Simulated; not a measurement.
# Mn2Ir2, RPBE with spin-orbit coupling: a self-consistent calculation at fixed positions

Program: an electronic-structure code (development build), plane waves with its own PAW datasets. The cell matches entry 1537920 of the Crystallography Open Database, at 1.036 times its volume per atom.

## Input

Lengths are in Å, energies in eV and positions fractional. Keys for the starting density, mixing and convergence are left out.

```yaml
crystal:
  lattice:
    - [3.901299, 0.0, 0.0]
    - [0.0, 3.901299, 0.0]
    - [0.0, 0.0, 3.686753]
  atoms:
    - { symbol: Mn, position: [0.0, 0.5, 0.5], spin: 4.5, spin_axis: [0.0, 0.0, 1.0] }
    - { symbol: Mn, position: [0.5, 0.0, 0.5], spin: 4.5, spin_axis: [0.0, 0.0, 1.0] }
    - { symbol: Ir, position: [0.0, 0.0, 0.0], spin: 1, spin_axis: [0.0, 0.0, 1.0] }
    - { symbol: Ir, position: [0.5, 0.5, 0.0], spin: 1, spin_axis: [0.0, 0.0, 1.0] }
kpoints:
  mp_grid: { grid: [5, 5, 5], shift: [0.0, 0.0, 0.0] }
magnetization:
  noncollinear: true
  spin_orbit: true
scf:
  occupations: { method: methfessel_paxton, width: 0.2471 }
hamiltonian:
  pseudopotentials: { kind: paw_fr }
  xc: rpbe
basis:
  ecutwfc: 420
```

## Result

- Free energy: -31769.0818 eV per cell, -7942.2704 eV per atom (its zero depends on the PAW datasets)
- Energy extrapolated to zero smearing: -31769.0838 eV per cell
- Valence electrons: 64
- k-points at the start of the run: 18
- Spin: spinor wavefunctions
- Total spin moment of the cell: about (0.0, 0.0, 5.6) μB

Electrons near each atom are the smooth valence density's integral over a sphere (radii in Å: Mn 1.40, Ir 1.40). The spheres may overlap, only waves up to 11 Å⁻¹ are summed, and the values aren't ionic charges. The spin moments are the program's own, under a smooth weight round each atom that overlaps its neighbours', so an atom can show some of a neighbour's spin and they needn't add up to the total.

| Atom | Electrons | Spin moment (x, y, z), μB |
|---|---|---|
| Mn 1 | 14.63 | 0.00, 0.00, 2.73 |
| Mn 2 | 14.63 | 0.00, 0.00, 2.73 |
| Ir 3 | 16.07 | 0.00, 0.00, -0.09 |
| Ir 4 | 16.07 | 0.00, 0.00, -0.09 |

Long-wave Fourier components of the smooth valence density, as its integral over the cell times exp(-iG·r), in electrons:

| h k l | d, Å | Re | Im |
|---|---|---|---|
| 0 0 1 | 3.687 | 0.37 | 0.00 |
| 1 1 0 | 2.759 | -1.47 | 0.00 |
| 1 -1 0 | 2.759 | -1.47 | 0.00 |
| 1 1 1 | 2.209 | 29.7 | 0.00 |
| 1 1 -1 | 2.209 | 29.7 | 0.00 |
| 1 -1 1 | 2.209 | 29.7 | 0.00 |
| 1 -1 -1 | 2.209 | 29.7 | 0.00 |
| 0 2 0 | 1.951 | 25.4 | 0.00 |
| 2 0 0 | 1.951 | 25.4 | 0.00 |
| 0 0 2 | 1.843 | 23.2 | 0.00 |
| 0 2 1 | 1.724 | -4.35 | 0.00 |
| 0 2 -1 | 1.724 | -4.35 | 0.00 |
| 2 0 1 | 1.724 | -4.35 | 0.00 |
| 2 0 -1 | 1.724 | -4.35 | 0.00 |

This state isn't known to be the ground state.
